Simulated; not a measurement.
# Y2Ge2Sm2S8, PBE: a self-consistent calculation at fixed positions

Program: an electronic-structure code (development build), plane waves with its own PAW datasets. The cell is a known structure type with other elements put in, then strained and with its atoms displaced. It was generated, and needn't be a real material.

## Input

Lengths are in Å, energies in eV and positions fractional. Keys for the starting density, mixing and convergence are left out.

```yaml
crystal:
  lattice:
    - [6.439612, 0.085884, -0.016906]
    - [0.08873, 6.51431, 0.006414]
    - [-2.697619, -0.027783, 8.228457]
  atoms:
    - { symbol: "Y", position: [0.209441, 0.480953, 0.529501] }
    - { symbol: "Y", position: [0.759552, 0.010629, 0.463427] }
    - { symbol: Ge, position: [0.761751, 0.510431, 0.68249] }
    - { symbol: Ge, position: [0.216352, 0.016236, 0.323499] }
    - { symbol: Sm, position: [0.266668, 0.45182, 0.060101] }
    - { symbol: Sm, position: [0.773316, 0.016976, 0.951212] }
    - { symbol: S, position: [0.582577, 0.495116, 0.859296] }
    - { symbol: S, position: [0.454547, 0.029357, 0.177521] }
    - { symbol: S, position: [0.024846, 0.758465, 0.717734] }
    - { symbol: S, position: [0.94861, 0.268227, 0.271] }
    - { symbol: S, position: [0.989185, 0.272958, 0.697818] }
    - { symbol: S, position: [0.033883, 0.716394, 0.294202] }
    - { symbol: S, position: [0.599238, 0.592272, 0.423697] }
    - { symbol: S, position: [0.430458, 0.070179, 0.576457] }
kpoints:
  mp_grid: { grid: [3, 3, 3], shift: [0.5, 0.0, 0.5] }
magnetization:
  spin_polarized: false
scf:
  occupations: { method: fermi_dirac }
  lower_state_search: "off"
hamiltonian:
  pseudopotentials: { kind: paw }
  xc: pbe
basis:
  ecutwfc: 420
```

## Result

- Free energy: -39998.7076 eV per cell, -2857.0505 eV per atom (its zero depends on the PAW datasets)
- Energy extrapolated to zero smearing: -39997.7566 eV per cell
- Valence electrons: 130
- k-points at the start of the run: 14
- Spin: not polarised

Electrons near each atom are the smooth valence density's integral over a sphere (radii in Å: Y 1.40, Ge 1.40, Sm 1.40, S 1.32). The spheres may overlap, only waves up to 11 Å⁻¹ are summed, and the values aren't ionic charges.

| Atom | Electrons |
|---|---|
| Y 1 | 8.88 |
| Y 2 | 8.89 |
| Ge 3 | 13.59 |
| Ge 4 | 13.35 |
| Sm 5 | 13.62 |
| Sm 6 | 13.61 |
| S 7 | 5.35 |
| S 8 | 5.40 |
| S 9 | 5.35 |
| S 10 | 5.38 |
| S 11 | 5.59 |
| S 12 | 5.43 |
| S 13 | 5.37 |
| S 14 | 5.44 |

Long-wave Fourier components of the smooth valence density, as its integral over the cell times exp(-iG·r), in electrons:

| h k l | d, Å | Re | Im |
|---|---|---|---|
| 0 0 1 | 8.221 | -12.0 | -2.04 |
| 0 1 0 | 6.513 | -1.31 | -8.10 |
| 1 0 0 | 6.112 | 8.61 | 2.40 |
| 1 0 -1 | 5.866 | 21.7 | -0.04 |
| 0 1 1 | 5.110 | -2.01 | -23.7 |
| 0 1 -1 | 5.100 | 1.39 | 15.4 |
| 1 1 0 | 4.516 | -3.28 | 7.97 |
| 1 1 -1 | 4.411 | 4.67 | 16.7 |
| 1 -1 0 | 4.400 | 3.91 | 6.85 |
| 1 -1 -1 | 4.308 | 1.41 | 16.5 |
| 1 0 1 | 4.301 | -29.2 | 1.24 |
| 0 0 2 | 4.111 | 3.19 | -0.23 |
| 1 0 -2 | 4.050 | -5.64 | -0.84 |
| 1 1 1 | 3.622 | 5.03 | 18.9 |

This state isn't known to be the ground state.
